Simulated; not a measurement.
# Rb2TeBr6, RPBE: a self-consistent calculation at fixed positions

Program: an electronic-structure code (development build), plane waves with its own PAW datasets. The cell is a known structure type with other elements put in, at an estimated volume. It was generated, and needn't be a real material.

## Input

Lengths are in Å, energies in eV and positions fractional. Keys for the starting density, mixing and convergence are left out.

```yaml
crystal:
  lattice:
    - [0.0, 5.332552, 5.332552]
    - [5.332552, 0.0, 5.332552]
    - [5.332552, 5.332552, 0.0]
  atoms:
    - { symbol: Rb, position: [0.25, 0.25, 0.25] }
    - { symbol: Rb, position: [0.75, 0.75, 0.75] }
    - { symbol: Te, position: [0.0, 0.0, 0.0] }
    - { symbol: Br, position: [0.76, 0.24, 0.24] }
    - { symbol: Br, position: [0.24, 0.76, 0.24] }
    - { symbol: Br, position: [0.24, 0.76, 0.76] }
    - { symbol: Br, position: [0.76, 0.24, 0.76] }
    - { symbol: Br, position: [0.24, 0.24, 0.76] }
    - { symbol: Br, position: [0.76, 0.76, 0.24] }
kpoints:
  mp_grid: { grid: [3, 3, 3], shift: [0.0, 0.0, 0.0] }
magnetization:
  spin_polarized: false
scf:
  occupations: { method: gaussian, width: 0.2057 }
  lower_state_search: "off"
hamiltonian:
  pseudopotentials: { kind: paw }
  xc: rpbe
basis:
  ecutwfc: 420
```

## Result

- Free energy: -30282.1937 eV per cell, -3364.6882 eV per atom (its zero depends on the PAW datasets)
- Energy extrapolated to zero smearing: -30282.1937 eV per cell
- Valence electrons: 76
- k-points at the start of the run: 4
- Spin: not polarised

Electrons near each atom are the smooth valence density's integral over a sphere (radii in Å: Rb 1.40, Te 1.40, Br 1.40). The spheres may overlap, only waves up to 11 Å⁻¹ are summed, and the values aren't ionic charges.

| Atom | Electrons |
|---|---|
| Rb 1 | 7.45 |
| Rb 2 | 7.45 |
| Te 3 | 14.13 |
| Br 4 | 6.15 |
| Br 5 | 6.15 |
| Br 6 | 6.15 |
| Br 7 | 6.15 |
| Br 8 | 6.15 |
| Br 9 | 6.15 |

Long-wave Fourier components of the smooth valence density, as its integral over the cell times exp(-iG·r), in electrons:

| h k l | d, Å | Re | Im |
|---|---|---|---|
| 0 0 1 | 6.157 | 15.7 | 0.00 |
| 0 1 0 | 6.157 | 15.7 | 0.00 |
| 1 0 0 | 6.157 | 15.7 | 0.00 |
| 1 1 1 | 6.157 | 15.7 | 0.00 |
| 0 1 1 | 5.333 | 10.3 | 0.00 |
| 1 0 1 | 5.333 | 10.3 | 0.00 |
| 1 1 0 | 5.333 | 10.3 | 0.00 |
| 0 1 -1 | 3.771 | 13.4 | 0.00 |
| 1 0 -1 | 3.771 | 13.4 | 0.00 |
| 1 1 2 | 3.771 | 13.4 | 0.00 |
| 1 -1 0 | 3.771 | 13.4 | 0.00 |
| 1 2 1 | 3.771 | 13.4 | 0.00 |
| 2 1 1 | 3.771 | 13.4 | 0.00 |
| 0 1 2 | 3.216 | 9.35 | 0.00 |

This state isn't known to be the ground state.
